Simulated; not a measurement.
# Si2Fe2Er, r2SCAN: a self-consistent calculation at fixed positions

Program: an electronic-structure code (development build), plane waves with its own PAW datasets. The cell is a known structure type with other elements put in, then strained and with its atoms displaced. It was generated, and needn't be a real material.

## Input

Lengths are in Å, energies in eV and positions fractional. Keys for the starting density, mixing and convergence are left out.

```yaml
crystal:
  lattice:
    - [0.006574, 3.89254, -0.043538]
    - [3.932695, 0.006574, -0.016122]
    - [1.991162, 2.007693, -5.173855]
  atoms:
    - { symbol: Si, position: [0.40902, 0.432036, 0.211278] }
    - { symbol: Si, position: [0.59888, 0.601142, 0.792705] }
    - { symbol: Fe, position: [0.750941, 0.200077, 0.490936] }
    - { symbol: Fe, position: [0.255619, 0.730777, 0.511628] }
    - { symbol: Er, position: [0.085695, 0.00886, 0.938809] }
kpoints:
  mp_grid: { grid: [5, 5, 4], shift: [0.5, 0.5, 0.5] }
magnetization:
  spin_polarized: false
scf:
  occupations: { method: fermi_dirac }
  lower_state_search: standard
hamiltonian:
  pseudopotentials: { kind: paw }
  xc: r2scan
basis:
  ecutwfc: 500
```

## Result

- Free energy: -22346.5212 eV per cell, -4469.3042 eV per atom (its zero depends on the PAW datasets)
- Energy extrapolated to zero smearing: -22346.2563 eV per cell
- Valence electrons: 62
- k-points at the start of the run: 50
- Spin: not polarised

Electrons near each atom are the smooth valence density's integral over a sphere (radii in Å: Si 1.40, Fe 1.40, Er 1.40). The spheres may overlap, only waves up to 11 Å⁻¹ are summed, and the values aren't ionic charges.

| Atom | Electrons |
|---|---|
| Si 1 | 3.74 |
| Si 2 | 3.93 |
| Fe 3 | 15.79 |
| Fe 4 | 15.81 |
| Er 5 | 20.10 |

Long-wave Fourier components of the smooth valence density, as its integral over the cell times exp(-iG·r), in electrons:

| h k l | d, Å | Re | Im |
|---|---|---|---|
| 0 0 1 | 5.143 | -9.68 | 7.24 |
| 0 1 1 | 3.683 | 8.99 | 4.74 |
| 1 0 1 | 3.667 | 15.5 | -2.50 |
| 0 1 0 | 3.663 | 15.7 | -0.03 |
| 1 0 0 | 3.613 | 10.7 | -8.26 |
| 1 1 1 | 2.771 | -6.02 | -7.17 |
| 1 -1 0 | 2.762 | -7.31 | -1.08 |
| 1 0 2 | 2.602 | 10.3 | 3.06 |
| 0 1 2 | 2.595 | 15.1 | 9.37 |
| 0 1 -1 | 2.574 | 11.4 | -5.71 |
| 0 0 2 | 2.571 | 28.7 | 8.72 |
| 1 0 -1 | 2.545 | 7.07 | -10.2 |
| 1 1 2 | 2.462 | 31.6 | 5.67 |
| 1 -1 1 | 2.443 | 32.0 | -6.06 |

This state isn't known to be the ground state.
